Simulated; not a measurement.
# TaSe2, PBE: a self-consistent calculation at fixed positions

Program: an electronic-structure code (development build), plane waves with its own PAW datasets. The cell is a known structure type with other elements put in, at an estimated volume. It was generated, and needn't be a real material.

## Input

Lengths are in Å, energies in eV and positions fractional. Keys for the starting density, mixing and convergence are left out.

```yaml
crystal:
  lattice:
    - [1.771725, 3.068713, 0.0]
    - [-1.771725, 3.068713, 0.0]
    - [0.0, -2.045808, 6.507001]
  atoms:
    - { symbol: Ta, position: [0.0, 0.0, 0.0] }
    - { symbol: Se, position: [0.25, 0.25, 0.75] }
    - { symbol: Se, position: [0.75, 0.75, 0.25] }
kpoints:
  mp_grid: { grid: [6, 6, 3], shift: [0.0, 0.0, 0.5] }
magnetization:
  spin_polarized: false
scf:
  occupations: { method: fermi_dirac }
  lower_state_search: "off"
hamiltonian:
  pseudopotentials: { kind: paw }
  xc: pbe
basis:
  ecutwfc: 420
```

## Result

- Free energy: -20872.7809 eV per cell, -6957.5936 eV per atom (its zero depends on the PAW datasets)
- Energy extrapolated to zero smearing: -20872.7460 eV per cell
- Valence electrons: 45
- k-points at the start of the run: 34
- Spin: not polarised

Electrons near each atom are the smooth valence density's integral over a sphere (radii in Å: Ta 1.40, Se 1.40). The spheres may overlap, only waves up to 11 Å⁻¹ are summed, and the values aren't ionic charges.

| Atom | Electrons |
|---|---|
| Ta 1 | 11.17 |
| Se 2 | 15.11 |
| Se 3 | 15.11 |

Long-wave Fourier components of the smooth valence density, as its integral over the cell times exp(-iG·r), in electrons:

| h k l | d, Å | Re | Im |
|---|---|---|---|
| 0 0 1 | 6.507 | 10.9 | 0.00 |
| 0 0 2 | 3.253 | -15.8 | 0.00 |
| 0 1 0 | 3.031 | 6.59 | 0.00 |
| 1 0 0 | 3.031 | 6.59 | 0.00 |
| 1 1 -1 | 3.031 | 6.59 | 0.00 |
| 1 1 0 | 2.927 | -15.1 | 0.00 |
| 0 1 -1 | 2.927 | -15.1 | 0.00 |
| 1 0 -1 | 2.927 | -15.1 | 0.00 |
| 0 1 1 | 2.598 | 25.0 | 0.00 |
| 1 1 -2 | 2.598 | 25.0 | 0.00 |
| 1 0 1 | 2.598 | 25.0 | 0.00 |
| 1 1 1 | 2.413 | 4.75 | 0.00 |
| 0 1 -2 | 2.413 | 4.75 | 0.00 |
| 1 0 -2 | 2.413 | 4.75 | 0.00 |

This state isn't known to be the ground state.
